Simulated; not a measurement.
# GaCl3, BLYP: a self-consistent calculation at fixed positions

Program: an electronic-structure code (development build), plane waves with its own PAW datasets. The system is an isolated atom, molecule or cluster in a periodic box.

## Input

Lengths are in Å, energies in eV and positions fractional. Keys for the starting density, mixing and convergence are left out.

```yaml
crystal:
  lattice:
    - [12.735841, 0.0, 0.0]
    - [0.0, 14.528702, 0.0]
    - [0.0, 0.0, 14.706958]
  atoms:
    - { symbol: Ga, position: [0.495178461, 0.514797969, 0.515359926] }
    - { symbol: Cl, position: [0.480043291, 0.617135323, 0.621775832] }
    - { symbol: Cl, position: [0.436761625, 0.542858567, 0.378224168] }
    - { symbol: Cl, position: [0.563238375, 0.382864677, 0.545122203] }
kpoints:
  mp_grid: { grid: [1, 1, 1], shift: [0.0, 0.0, 0.0] }
magnetization:
  spin_polarized: false
scf:
  occupations: { method: fermi_dirac, width: 0.0387 }
  lower_state_search: "off"
hamiltonian:
  pseudopotentials: { kind: paw }
  xc: blyp
basis:
  ecutwfc: 420
```

## Result

- Free energy: -7050.9777 eV per cell, -1762.7444 eV per atom (its zero depends on the PAW datasets)
- Energy extrapolated to zero smearing: -7050.9777 eV per cell
- Valence electrons: 34
- k-points at the start of the run: 1
- Spin: not polarised

Electrons near each atom are the smooth valence density's integral over a sphere (radii in Å: Ga 1.40, Cl 1.28). The spheres may overlap, only waves up to 11 Å⁻¹ are summed, and the values aren't ionic charges.

| Atom | Electrons |
|---|---|
| Ga 1 | 12.21 |
| Cl 2 | 6.17 |
| Cl 3 | 6.16 |
| Cl 4 | 6.18 |

Long-wave Fourier components of the smooth valence density, as its integral over the cell times exp(-iG·r), in electrons:

| h k l | d, Å | Re | Im |
|---|---|---|---|
| 0 0 1 | 14.707 | -28.9 | 3.11 |
| 0 1 0 | 14.529 | -29.2 | 2.98 |
| 1 0 0 | 12.736 | -31.7 | -1.23 |
| 0 1 1 | 10.336 | 24.3 | -2.88 |
| 0 1 -1 | 10.336 | 25.8 | 0.18 |
| 1 0 1 | 9.628 | 25.2 | -2.81 |
| 1 0 -1 | 9.628 | 28.9 | 3.55 |
| 1 1 0 | 9.577 | 30.3 | -1.51 |
| 1 -1 0 | 9.577 | 24.3 | 4.59 |
| 1 1 1 | 8.025 | -23.4 | 2.83 |
| 1 1 -1 | 8.025 | -28.6 | -1.31 |
| 1 -1 1 | 8.025 | -20.1 | -0.95 |
| 1 -1 -1 | 8.025 | -21.8 | -3.57 |
| 0 0 2 | 7.354 | 17.3 | -5.58 |

This state isn't known to be the ground state.
